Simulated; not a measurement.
# Pb2Ag4, a composed functional: a self-consistent calculation at fixed positions

Program: an electronic-structure code (development build), plane waves with its own PAW datasets. The cell is a known structure type with other elements put in, at an estimated volume. It was generated, and needn't be a real material.

## Input

Lengths are in Å, energies in eV and positions fractional. Keys for the starting density, mixing and convergence are left out.

```yaml
crystal:
  lattice:
    - [5.48577, 0.0, 0.0]
    - [0.0, 5.48577, 0.0]
    - [0.0, 0.0, 5.48577]
  atoms:
    - { symbol: Pb, position: [0.0, 0.0, 0.0] }
    - { symbol: Pb, position: [0.5, 0.5, 0.5] }
    - { symbol: Ag, position: [0.25, 0.25, 0.25] }
    - { symbol: Ag, position: [0.75, 0.75, 0.25] }
    - { symbol: Ag, position: [0.25, 0.75, 0.75] }
    - { symbol: Ag, position: [0.75, 0.25, 0.75] }
kpoints:
  mp_grid: { grid: [2, 2, 2], shift: [0, 0, 0] }
magnetization:
  spin_polarized: false
scf:
  occupations: { method: cold, width: 0.066 }
hamiltonian:
  pseudopotentials: { kind: paw }
  xc:
    exchange: hjs_pbesol
    correlation: pbesol
    exx: { coeff: 0.156, omega: 0.287 }
basis:
  ecutwfc: 420
```

## Result

The hybrid ran on the mesh above. Its free energy and density were then corrected to a 4×4×4 mesh, by adding the change that a PBEsol run showed between the two meshes.

- Free energy: -53696.2643 eV per cell, -8949.3774 eV per atom (its zero depends on the PAW datasets)
- Valence electrons: 104
- k-points at the start of the run: 4
- Spin: not polarised

Electrons near each atom are the smooth valence density's integral over a sphere (radii in Å: Pb 1.40, Ag 1.40). The spheres may overlap, only waves up to 11 Å⁻¹ are summed, and the values aren't ionic charges.

| Atom | Electrons |
|---|---|
| Pb 1 | 12.61 |
| Pb 2 | 12.61 |
| Ag 3 | 18.34 |
| Ag 4 | 18.34 |
| Ag 5 | 18.34 |
| Ag 6 | 18.34 |

Long-wave Fourier components of the smooth valence density, as its integral over the cell times exp(-iG·r), in electrons:

| h k l | d, Å | Re | Im |
|---|---|---|---|
| 0 1 1 | 3.879 | 18.6 | 0.00 |
| 0 1 -1 | 3.879 | 18.6 | 0.00 |
| 1 0 1 | 3.879 | 18.6 | 0.00 |
| 1 0 -1 | 3.879 | 18.6 | 0.00 |
| 1 1 0 | 3.879 | 18.6 | 0.00 |
| 1 -1 0 | 3.879 | 18.6 | 0.00 |
| 1 1 1 | 3.167 | 0.00 | 52.4 |
| 1 1 -1 | 3.167 | 0.00 | -52.4 |
| 1 -1 1 | 3.167 | 0.00 | -52.4 |
| 1 -1 -1 | 3.167 | 0.00 | 52.4 |
| 0 0 2 | 2.743 | -33.6 | 0.00 |
| 0 2 0 | 2.743 | -33.6 | 0.00 |
| 2 0 0 | 2.743 | -33.6 | 0.00 |
| 1 1 2 | 2.240 | 10.3 | 0.00 |

This state isn't known to be the ground state.
